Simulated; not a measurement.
# O6Sr2CuTe, r2SCAN: a self-consistent calculation at fixed positions

Program: an electronic-structure code (development build), plane waves with its own PAW datasets. The cell is strained, with displaced atoms. It was generated, and needn't be a real material.

## Input

Lengths are in Å, energies in eV and positions fractional. Keys for the starting density, mixing and convergence are left out.

```yaml
crystal:
  lattice:
    - [0.030474, 5.313772, 0.05511]
    - [5.170083, 0.030474, -0.005926]
    - [2.604898, 2.629166, -4.085537]
  atoms:
    - { symbol: O, position: [0.194873, 0.277023, 0.03737] }
    - { symbol: O, position: [0.290787, 0.793051, 0.000424] }
    - { symbol: O, position: [0.781939, 0.669072, 0.003492] }
    - { symbol: O, position: [0.694868, 0.192802, 0.015284] }
    - { symbol: O, position: [0.294427, 0.278791, 0.468537] }
    - { symbol: O, position: [0.738455, 0.708635, 0.56318] }
    - { symbol: Sr, position: [0.733314, 0.269973, 0.483249] }
    - { symbol: Sr, position: [0.266322, 0.712002, 0.489101] }
    - { symbol: Cu, position: [0.99494, 0.011804, 0.002379] }
    - { symbol: Te, position: [0.539426, 0.51721, 0.973744] }
kpoints:
  mp_grid: { grid: [4, 4, 5], shift: [0.0, 0.0, 0.5] }
magnetization:
  spin_polarized: false
scf:
  occupations: { method: fermi_dirac }
  lower_state_search: "off"
hamiltonian:
  pseudopotentials: { kind: paw }
  xc: r2scan
basis:
  ecutwfc: 500
```

## Result

- Free energy: -24148.2368 eV per cell, -2414.8237 eV per atom (its zero depends on the PAW datasets)
- Energy extrapolated to zero smearing: -24148.1869 eV per cell
- Valence electrons: 91
- k-points at the start of the run: 42
- Spin: not polarised

Electrons near each atom are the smooth valence density's integral over a sphere (radii in Å: O 0.95, Sr 1.40, Cu 1.40, Te 1.40). The spheres may overlap, only waves up to 11 Å⁻¹ are summed, and the values aren't ionic charges.

| Atom | Electrons |
|---|---|
| O 1 | 5.79 |
| O 2 | 5.83 |
| O 3 | 6.13 |
| O 4 | 5.94 |
| O 5 | 5.80 |
| O 6 | 6.02 |
| Sr 7 | 8.20 |
| Sr 8 | 8.20 |
| Cu 9 | 19.32 |
| Te 10 | 16.82 |

Long-wave Fourier components of the smooth valence density, as the integral over the cell of the density times exp(-iG·r), in electrons:

| h k l | d, Å | Re | Im |
|---|---|---|---|
| 1 0 0 | 4.505 | 1.42 | 3.56 |
| 1 0 1 | 4.420 | 4.13 | 1.59 |
| 0 1 1 | 4.381 | 4.18 | -1.91 |
| 0 1 0 | 4.371 | -0.21 | -0.73 |
| 0 0 1 | 4.109 | 25.5 | -0.37 |
| 1 1 1 | 3.727 | 23.2 | -7.06 |
| 1 -1 0 | 3.684 | 23.1 | -1.45 |
| 1 1 0 | 2.779 | 21.0 | -4.04 |
| 1 -1 -1 | 2.765 | 19.4 | -1.90 |
| 1 1 2 | 2.743 | 21.3 | 2.93 |
| 1 -1 1 | 2.721 | 20.9 | 2.41 |
| 2 0 1 | 2.656 | 22.5 | -4.28 |
| 0 2 1 | 2.585 | 24.1 | -2.92 |
| 1 0 -1 | 2.456 | 10.4 | 4.02 |

This state isn't known to be the ground state.
